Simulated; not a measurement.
# Na2Be2As2F3Mo, PBE: a self-consistent calculation at fixed positions

Program: an electronic-structure code (development build), plane waves with its own PAW datasets. The cell is a stack of two films. It was generated, and needn't be a real material.

## Input

Lengths are in Å, energies in eV and positions fractional. Keys for the starting density, mixing and convergence are left out.

```yaml
crystal:
  lattice:
    - [3.870726, 0.005912, 0.011497]
    - [-0.96336, -3.605523, -0.008631]
    - [0.038899, 0.020965, 13.103494]
  atoms:
    - { symbol: Na, position: [0.783208, 0.157326, 0.38042] }
    - { symbol: Na, position: [0.790737, 0.169438, 0.079663] }
    - { symbol: Be, position: [0.412527, 0.526587, 0.237268] }
    - { symbol: Be, position: [0.130543, 0.844354, 0.551651] }
    - { symbol: As, position: [0.453571, 0.49466, 0.544281] }
    - { symbol: As, position: [0.126972, 0.832107, 0.226116] }
    - { symbol: F, position: [0.435855, 0.471511, 0.905007] }
    - { symbol: F, position: [0.461546, 0.012168, 0.747003] }
    - { symbol: F, position: [0.934393, 0.443509, 0.751037] }
    - { symbol: Mo, position: [0.41089, 0.479834, 0.746074] }
kpoints:
  mp_grid: { grid: [5, 5, 2], shift: [0.0, 0.5, 0.0] }
magnetization:
  spin_polarized: false
scf:
  occupations: { method: methfessel_paxton, width: 0.0693 }
  lower_state_search: "off"
hamiltonian:
  pseudopotentials: { kind: paw }
  xc: pbe
basis:
  ecutwfc: 420
```

## Result

- Free energy: -20249.5385 eV per cell, -2024.9538 eV per atom (its zero depends on the PAW datasets)
- Energy extrapolated to zero smearing: -20249.5380 eV per cell
- Valence electrons: 87
- k-points at the start of the run: 26
- Spin: not polarised

Electrons near each atom are the smooth valence density's integral over a sphere (radii in Å: Na 1.40, Be 1.31, As 1.40, F 0.96, Mo 1.40). The spheres may overlap, only waves up to 11 Å⁻¹ are summed, and the values aren't ionic charges.

| Atom | Electrons |
|---|---|
| Na 1 | 8.30 |
| Na 2 | 8.20 |
| Be 3 | 2.38 |
| Be 4 | 1.83 |
| As 5 | 14.29 |
| As 6 | 14.36 |
| F 7 | 6.67 |
| F 8 | 6.89 |
| F 9 | 6.85 |
| Mo 10 | 13.54 |

Long-wave Fourier components of the smooth valence density, as its integral over the cell times exp(-iG·r), in electrons:

| h k l | d, Å | Re | Im |
|---|---|---|---|
| 0 0 1 | 13.103 | -6.94 | 9.25 |
| 0 0 2 | 6.552 | -19.6 | -5.61 |
| 0 0 3 | 4.368 | -9.70 | -7.35 |
| 1 0 0 | 3.738 | -13.6 | -5.05 |
| 0 1 0 | 3.604 | -13.3 | -6.55 |
| 1 0 1 | 3.599 | 13.1 | -21.2 |
| 1 0 -1 | 3.590 | 1.55 | 24.4 |
| 0 1 -1 | 3.478 | -0.33 | 22.8 |
| 0 1 1 | 3.472 | 13.3 | -24.1 |
| 0 0 4 | 3.276 | 19.9 | -3.99 |
| 1 0 2 | 3.254 | -12.1 | 10.0 |
| 1 0 -2 | 3.240 | -5.03 | 12.5 |
| 0 1 -2 | 3.162 | -9.74 | -9.13 |
| 0 1 2 | 3.154 | -1.02 | -9.40 |

This state isn't known to be the ground state.
